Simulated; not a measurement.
# Zn2SrSb2, PBE: a self-consistent calculation at fixed positions

Program: an electronic-structure code (development build), plane waves with its own PAW datasets. The cell is strained, with displaced atoms. It was generated, and needn't be a real material.

## Input

Lengths are in Å, energies in eV and positions fractional. Keys for the starting density, mixing and convergence are left out.

```yaml
crystal:
  lattice:
    - [2.209494, 3.835865, 0.150553]
    - [-2.249163, 3.858768, 0.149432]
    - [0.001922, 0.296974, 7.840221]
  atoms:
    - { symbol: Zn, position: [0.349634, 0.342406, 0.648978] }
    - { symbol: Zn, position: [0.698213, 0.683218, 0.370443] }
    - { symbol: Sr, position: [0.992772, 0.954639, 0.991303] }
    - { symbol: Sb, position: [0.346371, 0.324157, 0.267153] }
    - { symbol: Sb, position: [0.688201, 0.654485, 0.726757] }
kpoints:
  mp_grid: { grid: [5, 5, 3], shift: [0.5, 0.5, 0.0] }
magnetization:
  spin_polarized: false
scf:
  occupations: { method: fermi_dirac }
  lower_state_search: "off"
hamiltonian:
  pseudopotentials: { kind: paw }
  xc: pbe
basis:
  ecutwfc: 420
```

## Result

- Free energy: -23153.4231 eV per cell, -4630.6846 eV per atom (its zero depends on the PAW datasets)
- Energy extrapolated to zero smearing: -23153.4200 eV per cell
- Valence electrons: 64
- k-points at the start of the run: 38
- Spin: not polarised

Electrons near each atom are the smooth valence density's integral over a sphere (radii in Å: Zn 1.40, Sr 1.40, Sb 1.40). The spheres may overlap, only waves up to 11 Å⁻¹ are summed, and the values aren't ionic charges.

| Atom | Electrons |
|---|---|
| Zn 1 | 11.21 |
| Zn 2 | 11.22 |
| Sr 3 | 8.06 |
| Sb 4 | 13.27 |
| Sb 5 | 13.32 |

Long-wave Fourier components of the smooth valence density, as its integral over the cell times exp(-iG·r), in electrons:

| h k l | d, Å | Re | Im |
|---|---|---|---|
| 0 0 1 | 7.823 | -9.27 | 1.24 |
| 0 0 2 | 3.911 | -18.3 | 0.30 |
| 0 1 0 | 3.873 | -14.3 | 1.67 |
| 1 1 0 | 3.839 | -15.7 | 4.80 |
| 1 0 0 | 3.838 | -12.8 | 2.67 |
| 1 1 1 | 3.556 | 18.8 | 3.12 |
| 0 1 1 | 3.524 | 6.91 | -2.07 |
| 1 0 1 | 3.501 | 6.45 | -1.71 |
| 0 1 -1 | 3.420 | 16.6 | 2.20 |
| 1 0 -1 | 3.393 | 16.4 | -1.75 |
| 1 1 -1 | 3.346 | 7.20 | -0.62 |
| 1 1 2 | 2.851 | 22.9 | -3.36 |
| 0 1 2 | 2.805 | 3.40 | 5.43 |
| 1 0 2 | 2.795 | 3.21 | 3.30 |

This state isn't known to be the ground state.
